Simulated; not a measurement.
# Ni2YIn4, PBE: a self-consistent calculation at fixed positions

Program: an electronic-structure code (development build), plane waves with its own PAW datasets. The cell is a crystal's, with a point defect. It was generated, and needn't be a real material.

## Input

Lengths are in Å, energies in eV and positions fractional. Keys for the starting density, mixing and convergence are left out.

```yaml
crystal:
  lattice:
    - [4.215108, 0.030389, 0.067282]
    - [2.070864, -5.46938, 0.126066]
    - [-0.113821, 0.129501, -7.237452]
  atoms:
    - { symbol: Ni, position: [0.784173, 0.409505, 0.770371] }
    - { symbol: Ni, position: [0.175751, 0.525504, 0.207482] }
    - { symbol: "Y", position: [0.914442, 0.162984, 0.260282] }
    - { symbol: In, position: [0.456345, 0.244254, 0.979771] }
    - { symbol: In, position: [0.63741, 0.721472, 0.435308] }
    - { symbol: In, position: [0.60259, 0.740358, 0.0372] }
    - { symbol: In, position: [0.412886, 0.284378, 0.559682] }
kpoints:
  mp_grid: { grid: [5, 4, 3], shift: [0.0, 0.5, 0.5] }
magnetization:
  spin_polarized: false
scf:
  occupations: { method: cold, width: 0.067 }
  lower_state_search: "off"
hamiltonian:
  pseudopotentials: { kind: paw }
  xc: pbe
basis:
  ecutwfc: 420
```

## Result

- Free energy: -37918.6704 eV per cell, -5416.9529 eV per atom (its zero depends on the PAW datasets)
- Energy extrapolated to zero smearing: -37918.6696 eV per cell
- Valence electrons: 99
- k-points at the start of the run: 30
- Spin: not polarised

Electrons near each atom are the smooth valence density's integral over a sphere (radii in Å: Ni 1.38, Y 1.40, In 1.40). The spheres may overlap, only waves up to 11 Å⁻¹ are summed, and the values aren't ionic charges.

| Atom | Electrons |
|---|---|
| Ni 1 | 17.49 |
| Ni 2 | 17.72 |
| Y 3 | 8.94 |
| In 4 | 11.77 |
| In 5 | 11.44 |
| In 6 | 11.54 |
| In 7 | 11.55 |

Long-wave Fourier components of the smooth valence density, as its integral over the cell times exp(-iG·r), in electrons:

| h k l | d, Å | Re | Im |
|---|---|---|---|
| 0 0 1 | 7.231 | 7.45 | -10.4 |
| 0 1 0 | 5.482 | -30.2 | -13.4 |
| 0 1 -1 | 4.444 | -17.9 | 1.71 |
| 0 1 1 | 4.296 | 12.4 | -1.94 |
| 1 0 0 | 3.952 | -14.3 | 10.0 |
| 1 1 0 | 3.913 | -9.98 | -0.19 |
| 0 0 2 | 3.616 | -4.73 | -4.33 |
| 1 1 -1 | 3.504 | -16.3 | -4.05 |
| 1 0 -1 | 3.494 | 16.8 | 7.44 |
| 1 0 1 | 3.443 | -18.9 | -9.20 |
| 1 1 1 | 3.382 | 15.3 | 7.73 |
| 0 1 -2 | 3.068 | 19.5 | 4.16 |
| 0 1 2 | 2.971 | 16.1 | 13.4 |
| 1 -1 0 | 2.781 | 0.19 | 2.94 |

This state isn't known to be the ground state.
